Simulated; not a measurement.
# Si2SmRh2, PBE with spin-orbit coupling: a self-consistent calculation at fixed positions

Program: an electronic-structure code (development build), plane waves with its own PAW datasets. The cell is a crystal's, with a point defect. It was generated, and needn't be a real material.

## Input

Lengths are in Å, energies in eV and positions fractional. Keys for the starting density, mixing and convergence are left out.

```yaml
crystal:
  lattice:
    - [5.65167, 0.100559, 0.044089]
    - [-2.738748, 5.048712, 0.094853]
    - [0.025394, 0.077746, 3.33174]
  atoms:
    - { symbol: Si, position: [0.312147, 0.665284, 0.011399] }
    - { symbol: Si, position: [0.649662, 0.318835, 0.033789] }
    - { symbol: Sm, position: [0.976179, 0.988821, 0.018557], spin: 5, spin_axis: [0.00762, 0.02333, 0.9997] }
    - { symbol: Rh, position: [0.503491, 0.521236, 0.498729], spin: -1, spin_axis: [0.00762, 0.02333, 0.9997] }
    - { symbol: Rh, position: [0.979153, 0.499005, 0.484534], spin: 1, spin_axis: [0.00762, 0.02333, 0.9997] }
kpoints:
  mp_grid: { grid: [4, 4, 5], shift: [0.5, 0.0, 0.5] }
magnetization:
  noncollinear: true
  spin_orbit: true
scf:
  occupations: { method: gaussian, width: 0.1719 }
hamiltonian:
  pseudopotentials: { kind: paw_fr }
  xc: pbe
basis:
  ecutwfc: 420
```

## Result

- Free energy: -22336.8558 eV per cell, -4467.3712 eV per atom (its zero depends on the PAW datasets)
- Energy extrapolated to zero smearing: -22336.7823 eV per cell
- Valence electrons: 58
- k-points at the start of the run: 80
- Spin: spinor wavefunctions
- Total spin moment of the cell: about (1.0, -0.4, -5.7) μB

Electrons near each atom are the smooth valence density's integral over a sphere (radii in Å: Si 1.40, Sm 1.40, Rh 1.40). The spheres may overlap, only waves up to 11 Å⁻¹ are summed, and the values aren't ionic charges. The spin moments are the program's own, under a smooth weight round each atom that overlaps its neighbours', so an atom can show some of a neighbour's spin and they needn't add up to the total.

| Atom | Electrons | Spin moment (x, y, z), μB |
|---|---|---|
| Si 1 | 3.77 | 0.00, 0.00, 0.00 |
| Si 2 | 3.69 | 0.00, 0.00, 0.00 |
| Sm 3 | 13.72 | 0.90, -0.37, -5.18 |
| Rh 4 | 16.61 | -0.01, 0.00, 0.03 |
| Rh 5 | 16.64 | -0.01, 0.00, 0.03 |

Long-wave Fourier components of the smooth valence density, as the integral over the cell of the density times exp(-iG·r), in electrons:

| h k l | d, Å | Re | Im |
|---|---|---|---|
| 0 1 0 | 5.093 | -18.5 | 2.59 |
| 1 0 0 | 5.013 | 9.65 | 3.75 |
| 1 -1 0 | 4.869 | 9.48 | 0.60 |
| 0 0 1 | 3.329 | -11.0 | -2.80 |
| 1 1 0 | 2.955 | 10.2 | -0.86 |
| 1 -2 0 | 2.867 | 10.2 | -1.20 |
| 0 1 1 | 2.847 | 27.7 | -0.46 |
| 2 -1 0 | 2.824 | -10.3 | -1.31 |
| 1 0 1 | 2.819 | 7.80 | -2.16 |
| 1 -1 -1 | 2.760 | 7.23 | 0.63 |
| 1 -1 1 | 2.736 | 6.90 | 0.79 |
| 0 1 -1 | 2.730 | 26.7 | -1.00 |
| 1 0 -1 | 2.729 | 6.93 | 1.27 |
| 0 2 0 | 2.546 | 24.4 | -1.33 |

This state isn't known to be the ground state. An open f shell has many self-consistent states, and a run often ends in a higher one.
